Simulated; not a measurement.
# Nb7O24K8, PBE: a self-consistent calculation at fixed positions

Program: an electronic-structure code (development build), plane waves with its own PAW datasets. The cell is a crystal's, with a point defect. It was generated, and needn't be a real material.

## Input

Lengths are in Å, energies in eV and positions fractional. Keys for the starting density, mixing and convergence are left out.

```yaml
crystal:
  lattice:
    - [8.15448041, 0.0, 0.0]
    - [0.0, 8.15448041, 0.0]
    - [0.0, 0.0, 8.15448041]
  atoms:
    - { symbol: Nb, position: [0.0, 0.0, 0.5] }
    - { symbol: Nb, position: [0.0, 0.5, 0.0] }
    - { symbol: Nb, position: [0.0, 0.5, 0.5] }
    - { symbol: Nb, position: [0.5, 0.0, 0.0] }
    - { symbol: Nb, position: [0.5, 0.0, 0.5] }
    - { symbol: Nb, position: [0.5, 0.5, 0.0] }
    - { symbol: Nb, position: [0.5, 0.5, 0.5] }
    - { symbol: O, position: [0.25, 0.0, 0.0], spin: 0.1667 }
    - { symbol: O, position: [0.25, 0.0, 0.5] }
    - { symbol: O, position: [0.25, 0.5, 0.0] }
    - { symbol: O, position: [0.25, 0.5, 0.5] }
    - { symbol: O, position: [0.75, 0.0, 0.0], spin: 0.1667 }
    - { symbol: O, position: [0.75, 0.0, 0.5] }
    - { symbol: O, position: [0.75, 0.5, 0.0] }
    - { symbol: O, position: [0.75, 0.5, 0.5] }
    - { symbol: O, position: [0.0, 0.25, 0.0], spin: 0.1667 }
    - { symbol: O, position: [0.0, 0.25, 0.5] }
    - { symbol: O, position: [0.0, 0.75, 0.0], spin: 0.1667 }
    - { symbol: O, position: [0.0, 0.75, 0.5] }
    - { symbol: O, position: [0.5, 0.25, 0.0] }
    - { symbol: O, position: [0.5, 0.25, 0.5] }
    - { symbol: O, position: [0.5, 0.75, 0.0] }
    - { symbol: O, position: [0.5, 0.75, 0.5] }
    - { symbol: O, position: [0.0, 0.0, 0.25], spin: 0.1667 }
    - { symbol: O, position: [0.0, 0.0, 0.75], spin: 0.1667 }
    - { symbol: O, position: [0.0, 0.5, 0.25] }
    - { symbol: O, position: [0.0, 0.5, 0.75] }
    - { symbol: O, position: [0.5, 0.0, 0.25] }
    - { symbol: O, position: [0.5, 0.0, 0.75] }
    - { symbol: O, position: [0.5, 0.5, 0.25] }
    - { symbol: O, position: [0.5, 0.5, 0.75] }
    - { symbol: K, position: [0.25, 0.25, 0.25] }
    - { symbol: K, position: [0.25, 0.25, 0.75] }
    - { symbol: K, position: [0.25, 0.75, 0.25] }
    - { symbol: K, position: [0.25, 0.75, 0.75] }
    - { symbol: K, position: [0.75, 0.25, 0.25] }
    - { symbol: K, position: [0.75, 0.25, 0.75] }
    - { symbol: K, position: [0.75, 0.75, 0.25] }
    - { symbol: K, position: [0.75, 0.75, 0.75] }
kpoints:
  mp_grid: { grid: [3, 3, 3], shift: [0.0, 0.0, 0.0] }
magnetization:
  spin_polarized: true
scf:
  occupations: { method: fermi_dirac }
hamiltonian:
  pseudopotentials: { kind: paw }
  xc: pbe
basis:
  ecutwfc: 420
total_charge: -4
```

## Result

- Free energy: -57780.2050 eV per cell, -1481.5437 eV per atom (its zero depends on the PAW datasets)
- Energy extrapolated to zero smearing: -57780.1015 eV per cell
- Valence electrons: 311
- k-points at the start of the run: 4
- Spin: collinear

Electrons near each atom are the smooth valence density's integral over a sphere (radii in Å: Nb 1.40, O 0.95, K 1.40). The spheres may overlap, only waves up to 11 Å⁻¹ are summed, and the values aren't ionic charges. The spin moments are the program's own, from other spheres that don't overlap.

| Atom | Electrons | Spin moment, μB |
|---|---|---|
| Nb 1 | 11.81 | -0.02 |
| Nb 2 | 11.81 | -0.02 |
| Nb 3 | 11.77 | -0.01 |
| Nb 4 | 11.81 | -0.02 |
| Nb 5 | 11.77 | -0.01 |
| Nb 6 | 11.77 | -0.01 |
| Nb 7 | 11.77 | 0.00 |
| O 8 | 5.53 | 0.23 |
| O 9 | 5.74 | 0.00 |
| O 10 | 5.74 | 0.00 |
| O 11 | 5.73 | 0.00 |
| O 12 | 5.53 | 0.23 |
| O 13 | 5.74 | 0.00 |
| O 14 | 5.74 | 0.00 |
| O 15 | 5.73 | 0.00 |
| O 16 | 5.53 | 0.23 |
| O 17 | 5.74 | 0.00 |
| O 18 | 5.53 | 0.23 |
| O 19 | 5.74 | 0.00 |
| O 20 | 5.74 | 0.00 |
| O 21 | 5.73 | 0.00 |
| O 22 | 5.74 | 0.00 |
| O 23 | 5.73 | 0.00 |
| O 24 | 5.53 | 0.23 |
| O 25 | 5.53 | 0.23 |
| O 26 | 5.74 | 0.00 |
| O 27 | 5.74 | 0.00 |
| O 28 | 5.74 | 0.00 |
| O 29 | 5.74 | 0.00 |
| O 30 | 5.73 | 0.00 |
| O 31 | 5.73 | 0.00 |
| K 32 | 7.93 | 0.00 |
| K 33 | 7.93 | 0.00 |
| K 34 | 7.93 | 0.00 |
| K 35 | 7.93 | 0.00 |
| K 36 | 7.93 | 0.00 |
| K 37 | 7.93 | 0.00 |
| K 38 | 7.93 | 0.00 |
| K 39 | 7.93 | 0.00 |

Long-wave Fourier components of the smooth valence density, as its integral over the cell times exp(-iG·r), in electrons:

| h k l | d, Å | Re | Im |
|---|---|---|---|
| 0 0 1 | 8.155 | -11.1 | 0.00 |
| 0 1 0 | 8.155 | -11.1 | 0.00 |
| 1 0 0 | 8.155 | -11.1 | 0.00 |
| 0 1 1 | 5.766 | -10.2 | 0.00 |
| 0 1 -1 | 5.766 | -10.2 | 0.00 |
| 1 0 1 | 5.766 | -10.2 | 0.00 |
| 1 0 -1 | 5.766 | -10.2 | 0.00 |
| 1 1 0 | 5.766 | -10.2 | 0.00 |
| 1 -1 0 | 5.766 | -10.2 | 0.00 |
| 1 1 1 | 4.708 | -9.42 | 0.00 |
| 1 1 -1 | 4.708 | -9.42 | 0.00 |
| 1 -1 1 | 4.708 | -9.42 | 0.00 |
| 1 -1 -1 | 4.708 | -9.42 | 0.00 |
| 0 0 2 | 4.077 | 51.5 | 0.00 |

This state isn't known to be the ground state.
